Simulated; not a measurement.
# Cr2Se4Li2, PBE: a self-consistent calculation at fixed positions

Program: an electronic-structure code (development build), plane waves with its own PAW datasets. The cell is a known structure type with other elements put in, at an estimated volume. It was generated, and needn't be a real material.

## Input

Lengths are in Å, energies in eV and positions fractional. Keys for the starting density, mixing and convergence are left out.

```yaml
crystal:
  lattice:
    - [0.0, 6.318592, 0.0]
    - [3.648046, 0.0, 0.0]
    - [0.0, 0.0, 6.354524]
  atoms:
    - { symbol: Cr, position: [0.0, 0.0, 0.0], spin: 3.0 }
    - { symbol: Cr, position: [0.5, 0.5, 0.0], spin: 3.0 }
    - { symbol: Se, position: [0.33335, 0.99995, 0.2247] }
    - { symbol: Se, position: [0.83335, 0.49995, 0.2247] }
    - { symbol: Se, position: [0.16665, 0.50005, 0.7753] }
    - { symbol: Se, position: [0.66665, 5.0e-05, 0.7753] }
    - { symbol: Li, position: [0.0, 0.0, 0.5] }
    - { symbol: Li, position: [0.5, 0.5, 0.5] }
kpoints:
  mp_grid: { grid: [3, 5, 3], shift: [0.0, 0.0, 0.0] }
magnetization:
  spin_polarized: true
scf:
  occupations: { method: tetrahedron }
hamiltonian:
  pseudopotentials: { kind: paw }
  xc: pbe
basis:
  ecutwfc: 420
```

## Result

- Free energy: -29047.9350 eV per cell, -3630.9919 eV per atom (its zero depends on the PAW datasets)
- Valence electrons: 98
- k-points at the start of the run: 23
- Spin: collinear
- Total spin moment of the cell: about 6.0 μB

Electrons near each atom are the smooth valence density's integral over a sphere (radii in Å: Cr 1.40, Se 1.40, Li 1.40). The spheres may overlap, only waves up to 11 Å⁻¹ are summed, and the values aren't ionic charges. The spin moments are the program's own, from other spheres that don't overlap.

| Atom | Electrons | Spin moment, μB |
|---|---|---|
| Cr 1 | 13.28 | 2.82 |
| Cr 2 | 13.28 | 2.82 |
| Se 3 | 15.13 | -0.06 |
| Se 4 | 15.13 | -0.06 |
| Se 5 | 15.13 | -0.06 |
| Se 6 | 15.13 | -0.06 |
| Li 7 | 2.63 | 0.00 |
| Li 8 | 2.63 | 0.00 |

Long-wave Fourier components of the smooth valence density, as its integral over the cell times exp(-iG·r), in electrons:

| h k l | d, Å | Re | Im |
|---|---|---|---|
| 0 0 1 | 6.354 | 29.3 | 0.00 |
| 0 0 2 | 3.177 | -19.9 | 0.00 |
| 1 1 0 | 3.159 | 0.54 | 0.00 |
| 1 -1 0 | 3.159 | 0.51 | 0.00 |
| 2 0 0 | 3.159 | 0.53 | 0.00 |
| 1 1 1 | 2.829 | -24.8 | 0.00 |
| 1 1 -1 | 2.829 | 47.0 | 0.00 |
| 1 -1 1 | 2.829 | -24.7 | 0.00 |
| 1 -1 -1 | 2.829 | 47.0 | 0.00 |
| 2 0 1 | 2.829 | 47.0 | 0.00 |
| 2 0 -1 | 2.829 | -24.8 | 0.00 |
| 1 1 2 | 2.240 | 25.0 | 0.00 |
| 1 1 -2 | 2.240 | 43.7 | 0.00 |
| 1 -1 2 | 2.240 | 25.0 | 0.00 |

This state isn't known to be the ground state.
